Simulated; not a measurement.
# Bi2O, PBEsol: a self-consistent calculation at fixed positions

Program: an electronic-structure code (development build), plane waves with its own PAW datasets. The cell is a known structure type with other elements put in, at an estimated volume. It was generated, and needn't be a real material.

## Input

Lengths are in Å, energies in eV and positions fractional. Keys for the starting density, mixing and convergence are left out.

```yaml
crystal:
  lattice:
    - [0.0, 3.095204, 3.095204]
    - [3.095204, 0.0, 3.095204]
    - [3.095204, 3.095204, 0.0]
  atoms:
    - { symbol: Bi, position: [0.25, 0.25, 0.25] }
    - { symbol: Bi, position: [0.75, 0.75, 0.75] }
    - { symbol: O, position: [0.0, 0.0, 0.0] }
kpoints:
  mp_grid: { grid: [5, 5, 5], shift: [0.0, 0.0, 0.0] }
magnetization:
  spin_polarized: false
scf:
  occupations: { method: fermi_dirac }
  lower_state_search: "off"
hamiltonian:
  pseudopotentials: { kind: paw }
  xc: pbesol
basis:
  ecutwfc: 420
```

## Result

- Free energy: -25041.7837 eV per cell, -8347.2612 eV per atom (its zero depends on the PAW datasets)
- Energy extrapolated to zero smearing: -25041.7374 eV per cell
- Valence electrons: 36
- k-points at the start of the run: 10
- Spin: not polarised

Electrons near each atom are the smooth valence density's integral over a sphere (radii in Å: Bi 1.40, O 0.95). The spheres may overlap, only waves up to 11 Å⁻¹ are summed, and the values aren't ionic charges.

| Atom | Electrons |
|---|---|
| Bi 1 | 12.83 |
| Bi 2 | 12.83 |
| O 3 | 5.48 |

Long-wave Fourier components of the smooth valence density, as its integral over the cell times exp(-iG·r), in electrons:

| h k l | d, Å | Re | Im |
|---|---|---|---|
| 0 1 0 | 3.574 | 4.88 | 0.00 |
| 1 0 0 | 3.574 | 4.88 | 0.00 |
| 1 1 1 | 3.574 | 4.88 | 0.00 |
| 0 0 1 | 3.574 | 4.88 | 0.00 |
| 0 1 1 | 3.095 | -11.7 | 0.00 |
| 1 0 1 | 3.095 | -11.7 | 0.00 |
| 1 1 0 | 3.095 | -11.7 | 0.00 |
| 0 1 -1 | 2.189 | 13.6 | 0.00 |
| 1 0 -1 | 2.189 | 13.6 | 0.00 |
| 1 2 1 | 2.189 | 13.6 | 0.00 |
| 1 -1 0 | 2.189 | 13.6 | 0.00 |
| 2 1 1 | 2.189 | 13.6 | 0.00 |
| 1 1 2 | 2.189 | 13.6 | 0.00 |
| 2 2 1 | 1.867 | 2.65 | 0.00 |

This state isn't known to be the ground state.
